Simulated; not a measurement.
# MoCl6K2, PBE: a self-consistent calculation at fixed positions

Program: an electronic-structure code (development build), plane waves with its own PAW datasets. The cell matches entry 1535942 of the Crystallography Open Database, at 1.016 times its volume per atom.

## Input

Lengths are in Å, energies in eV and positions fractional. Keys for the starting density, mixing and convergence are left out.

```yaml
crystal:
  lattice:
    - [0.0, 4.951944, 4.951944]
    - [4.951944, 0.0, 4.951944]
    - [4.951944, 4.951944, 0.0]
  atoms:
    - { symbol: Mo, position: [0.0, 0.0, 0.0] }
    - { symbol: Cl, position: [0.765, 0.235, 0.235] }
    - { symbol: Cl, position: [0.235, 0.765, 0.235] }
    - { symbol: Cl, position: [0.235, 0.765, 0.765] }
    - { symbol: Cl, position: [0.765, 0.235, 0.765] }
    - { symbol: Cl, position: [0.235, 0.235, 0.765] }
    - { symbol: Cl, position: [0.765, 0.765, 0.235] }
    - { symbol: K, position: [0.25, 0.25, 0.25] }
    - { symbol: K, position: [0.75, 0.75, 0.75] }
kpoints:
  mp_grid: { grid: [3, 3, 3], shift: [0.0, 0.0, 0.0] }
magnetization:
  spin_polarized: false
scf:
  occupations: { method: fermi_dirac, width: 0.0251 }
  lower_state_search: "off"
hamiltonian:
  pseudopotentials: { kind: paw }
  xc: pbe
basis:
  ecutwfc: 420
```

## Result

- Free energy: -14520.6525 eV per cell, -1613.4058 eV per atom (its zero depends on the PAW datasets)
- Energy extrapolated to zero smearing: -14520.6354 eV per cell
- Valence electrons: 74
- k-points at the start of the run: 4
- Spin: not polarised

Electrons near each atom are the smooth valence density's integral over a sphere (radii in Å: Mo 1.40, Cl 1.28, K 1.40). The spheres may overlap, only waves up to 11 Å⁻¹ are summed, and the values aren't ionic charges.

| Atom | Electrons |
|---|---|
| Mo 1 | 12.84 |
| Cl 2 | 6.27 |
| Cl 3 | 6.27 |
| Cl 4 | 6.27 |
| Cl 5 | 6.27 |
| Cl 6 | 6.27 |
| Cl 7 | 6.27 |
| K 8 | 7.78 |
| K 9 | 7.78 |

Long-wave Fourier components of the smooth valence density, as its integral over the cell times exp(-iG·r), in electrons:

| h k l | d, Å | Re | Im |
|---|---|---|---|
| 0 1 0 | 5.718 | 14.8 | 0.00 |
| 1 0 0 | 5.718 | 14.8 | 0.00 |
| 0 0 1 | 5.718 | 14.8 | 0.00 |
| 1 1 1 | 5.718 | 14.8 | 0.00 |
| 0 1 1 | 4.952 | 8.20 | 0.00 |
| 1 0 1 | 4.952 | 8.20 | 0.00 |
| 1 1 0 | 4.952 | 8.20 | 0.00 |
| 1 2 1 | 3.502 | 11.9 | 0.00 |
| 1 -1 0 | 3.502 | 11.9 | 0.00 |
| 2 1 1 | 3.502 | 11.9 | 0.00 |
| 0 1 -1 | 3.502 | 11.9 | 0.00 |
| 1 0 -1 | 3.502 | 11.9 | 0.00 |
| 1 1 2 | 3.502 | 11.9 | 0.00 |
| 0 2 1 | 2.986 | 6.92 | 0.00 |

This state isn't known to be the ground state.
